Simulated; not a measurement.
# ReO3, PBE: a self-consistent calculation at fixed positions

Program: an electronic-structure code (development build), plane waves with its own PAW datasets. The cell is strained, with displaced atoms. It was generated, and needn't be a real material.

## Input

Lengths are in Å, energies in eV and positions fractional. Keys for the starting density, mixing and convergence are left out.

```yaml
crystal:
  lattice:
    - [3.763559, 0.002238, 0.06506]
    - [0.002238, 3.710704, 0.006021]
    - [0.06506, 0.006021, 3.767111]
  atoms:
    - { symbol: Re, position: [0.003976, 0.004386, 0.987437] }
    - { symbol: O, position: [0.491631, 0.005857, 0.006967] }
    - { symbol: O, position: [0.986713, 0.495107, 0.003719] }
    - { symbol: O, position: [0.008281, 0.996561, 0.506418] }
kpoints:
  mp_grid: { grid: [5, 5, 5], shift: [0.5, 0.5, 0.0] }
magnetization:
  spin_polarized: false
scf:
  occupations: { method: fermi_dirac }
  lower_state_search: "off"
hamiltonian:
  pseudopotentials: { kind: paw }
  xc: pbe
basis:
  ecutwfc: 420
```

## Result

- Free energy: -12569.5613 eV per cell, -3142.3903 eV per atom (its zero depends on the PAW datasets)
- Energy extrapolated to zero smearing: -12569.5397 eV per cell
- Valence electrons: 33
- k-points at the start of the run: 63
- Spin: not polarised

Electrons near each atom are the smooth valence density's integral over a sphere (radii in Å: Re 1.40, O 0.95). The spheres may overlap, only waves up to 11 Å⁻¹ are summed, and the values aren't ionic charges.

| Atom | Electrons |
|---|---|
| Re 1 | 15.06 |
| O 2 | 5.81 |
| O 3 | 5.84 |
| O 4 | 5.82 |

Long-wave Fourier components of the smooth valence density, as the integral over the cell of the density times exp(-iG·r), in electrons:

| h k l | d, Å | Re | Im |
|---|---|---|---|
| 0 0 1 | 3.765 | 14.6 | 0.65 |
| 1 0 0 | 3.762 | 14.6 | -0.36 |
| 0 1 0 | 3.711 | 14.5 | -0.50 |
| 1 0 1 | 2.708 | 2.97 | 0.98 |
| 0 1 1 | 2.647 | 2.82 | 0.09 |
| 1 1 0 | 2.643 | 2.86 | -1.03 |
| 1 -1 0 | 2.640 | 2.85 | -0.85 |
| 0 1 -1 | 2.639 | 2.80 | -1.21 |
| 1 0 -1 | 2.616 | 2.76 | -0.66 |
| 1 1 1 | 2.191 | -4.79 | 0.16 |
| 1 -1 1 | 2.184 | -4.79 | 0.57 |
| 1 -1 -1 | 2.140 | -4.70 | -0.98 |
| 1 1 -1 | 2.137 | -4.74 | -1.38 |
| 0 0 2 | 1.883 | 12.3 | 0.03 |

This state isn't known to be the ground state.
